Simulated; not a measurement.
# K2P8Br2, r2SCAN: a self-consistent calculation at fixed positions

Program: an electronic-structure code (development build), plane waves with its own PAW datasets. The cell is disordered. It was generated, and needn't be a real material.

## Input

Lengths are in Å, energies in eV and positions fractional. Keys for the starting density, mixing and convergence are left out.

```yaml
crystal:
  lattice:
    - [5.942768, -0.556117, -1.03221]
    - [1.81107, 6.15839, -0.825913]
    - [-0.142288, 0.97104, 7.069386]
  atoms:
    - { symbol: K, position: [0.370826, 0.976224, 0.558821] }
    - { symbol: K, position: [0.91606, 0.595936, 0.496841] }
    - { symbol: P, position: [0.436513, 0.469249, 0.465636] }
    - { symbol: P, position: [0.167147, 0.681724, 0.167283] }
    - { symbol: P, position: [0.497274, 0.553438, 0.816276] }
    - { symbol: P, position: [0.498415, 0.38146, 0.133448] }
    - { symbol: P, position: [0.973983, 0.881859, 0.852969] }
    - { symbol: P, position: [0.388397, 0.883399, 0.997665] }
    - { symbol: P, position: [0.756435, 0.238259, 0.705339] }
    - { symbol: P, position: [0.060343, 0.255216, 0.202349] }
    - { symbol: Br, position: [0.767239, 0.008322, 0.133014] }
    - { symbol: Br, position: [0.169453, 0.286798, 0.870824] }
kpoints:
  mp_grid: { grid: [3, 3, 3], shift: [0.0, 0.5, 0.0] }
magnetization:
  spin_polarized: false
scf:
  occupations: { method: fermi_dirac }
  lower_state_search: "off"
hamiltonian:
  pseudopotentials: { kind: paw }
  xc: r2scan
basis:
  ecutwfc: 500
```

## Result

- Free energy: -14737.5255 eV per cell, -1228.1271 eV per atom (its zero depends on the PAW datasets)
- Energy extrapolated to zero smearing: -14737.4091 eV per cell
- Valence electrons: 72
- k-points at the start of the run: 14
- Spin: not polarised

Electrons near each atom are the smooth valence density's integral over a sphere (radii in Å: K 1.40, P 1.39, Br 1.40). The spheres may overlap, only waves up to 11 Å⁻¹ are summed, and the values aren't ionic charges.

| Atom | Electrons |
|---|---|
| K 1 | 7.87 |
| K 2 | 7.90 |
| P 3 | 4.35 |
| P 4 | 4.32 |
| P 5 | 4.30 |
| P 6 | 4.29 |
| P 7 | 4.31 |
| P 8 | 4.29 |
| P 9 | 4.31 |
| P 10 | 4.07 |
| Br 11 | 6.16 |
| Br 12 | 6.13 |

Long-wave Fourier components of the smooth valence density, as its integral over the cell times exp(-iG·r), in electrons:

| h k l | d, Å | Re | Im |
|---|---|---|---|
| 0 0 1 | 6.986 | 1.98 | 2.23 |
| 0 1 0 | 6.324 | -0.67 | -1.54 |
| 1 0 0 | 5.798 | -0.04 | -5.29 |
| 1 0 -1 | 4.992 | 0.15 | 0.29 |
| 1 1 0 | 4.814 | -0.79 | 0.57 |
| 0 1 1 | 4.787 | 6.20 | -2.31 |
| 0 1 -1 | 4.595 | 4.20 | -4.77 |
| 1 1 -1 | 4.249 | 1.59 | 5.17 |
| 1 0 1 | 4.071 | 1.96 | -3.23 |
| 1 -1 0 | 3.882 | -2.07 | -1.82 |
| 1 1 1 | 3.730 | 12.9 | 3.84 |
| 1 -1 -1 | 3.655 | 4.11 | 10.2 |
| 0 0 2 | 3.493 | 6.14 | -5.28 |
| 1 0 -2 | 3.306 | -5.29 | -6.21 |

This state isn't known to be the ground state.
